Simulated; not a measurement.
# Ag6S8P2, r2SCAN: a self-consistent calculation at fixed positions

Program: an electronic-structure code (development build), plane waves with its own PAW datasets. The cell is a known structure type with other elements put in, then strained and with its atoms displaced. It was generated, and needn't be a real material.

## Input

Lengths are in Å, energies in eV and positions fractional. Keys for the starting density, mixing and convergence are left out.

```yaml
crystal:
  lattice:
    - [7.656457, -0.001135, 0.007562]
    - [-0.000987, 6.659042, -0.001625]
    - [0.006319, -0.00156, 6.39534]
  atoms:
    - { symbol: Ag, position: [0.497438, 0.352103, 0.583489] }
    - { symbol: Ag, position: [0.996743, 0.65314, 0.091561] }
    - { symbol: Ag, position: [0.260156, 0.809075, 0.562159] }
    - { symbol: Ag, position: [0.2558, 0.152641, 0.077609] }
    - { symbol: Ag, position: [0.741648, 0.79262, 0.574794] }
    - { symbol: Ag, position: [0.743424, 0.174451, 0.078409] }
    - { symbol: S, position: [0.238518, 0.165778, 0.704588] }
    - { symbol: S, position: [0.26579, 0.838469, 0.215176] }
    - { symbol: S, position: [0.786456, 0.155849, 0.704533] }
    - { symbol: S, position: [0.742396, 0.818042, 0.189791] }
    - { symbol: S, position: [0.998054, 0.309736, 0.249085] }
    - { symbol: S, position: [0.513326, 0.666778, 0.749075] }
    - { symbol: S, position: [0.025913, 0.644543, 0.708828] }
    - { symbol: S, position: [0.491707, 0.391519, 0.211508] }
    - { symbol: P, position: [0.008524, 0.330597, 0.569828] }
    - { symbol: P, position: [0.498571, 0.66074, 0.087566] }
kpoints:
  mp_grid: { grid: [3, 3, 3], shift: [0.5, 0.0, 0.5] }
magnetization:
  spin_polarized: false
scf:
  occupations: { method: fermi_dirac }
  lower_state_search: "off"
hamiltonian:
  pseudopotentials: { kind: paw }
  xc: r2scan
basis:
  ecutwfc: 500
```

## Result

- Free energy: -54390.1292 eV per cell, -3399.3831 eV per atom (its zero depends on the PAW datasets)
- Energy extrapolated to zero smearing: -54390.1283 eV per cell
- Valence electrons: 172
- k-points at the start of the run: 14
- Spin: not polarised

Electrons near each atom are the smooth valence density's integral over a sphere (radii in Å: Ag 1.40, S 1.32, P 1.39). The spheres may overlap, only waves up to 11 Å⁻¹ are summed, and the values aren't ionic charges.

| Atom | Electrons |
|---|---|
| Ag 1 | 18.21 |
| Ag 2 | 18.22 |
| Ag 3 | 18.39 |
| Ag 4 | 18.28 |
| Ag 5 | 18.25 |
| Ag 6 | 18.18 |
| S 7 | 5.44 |
| S 8 | 5.60 |
| S 9 | 5.38 |
| S 10 | 5.50 |
| S 11 | 5.59 |
| S 12 | 5.66 |
| S 13 | 5.47 |
| S 14 | 5.68 |
| P 15 | 4.83 |
| P 16 | 5.06 |

Long-wave Fourier components of the smooth valence density, as the integral over the cell of the density times exp(-iG·r), in electrons:

| h k l | d, Å | Re | Im |
|---|---|---|---|
| 1 0 0 | 7.656 | -2.67 | -0.88 |
| 0 1 0 | 6.659 | 3.16 | 4.33 |
| 0 0 1 | 6.395 | -1.53 | -2.85 |
| 1 -1 0 | 5.025 | 1.48 | -19.8 |
| 1 1 0 | 5.024 | 0.73 | 13.2 |
| 1 0 1 | 4.913 | 19.0 | -10.4 |
| 1 0 -1 | 4.904 | 20.3 | 14.3 |
| 0 1 -1 | 4.614 | 14.4 | -19.2 |
| 0 1 1 | 4.612 | -3.12 | -24.3 |
| 1 -1 1 | 3.955 | -14.4 | 5.87 |
| 1 1 1 | 3.952 | -11.3 | 7.39 |
| 1 1 -1 | 3.949 | -11.1 | -3.32 |
| 1 -1 -1 | 3.948 | -9.09 | -11.4 |
| 2 0 0 | 3.828 | -24.0 | 1.21 |

This state isn't known to be the ground state.
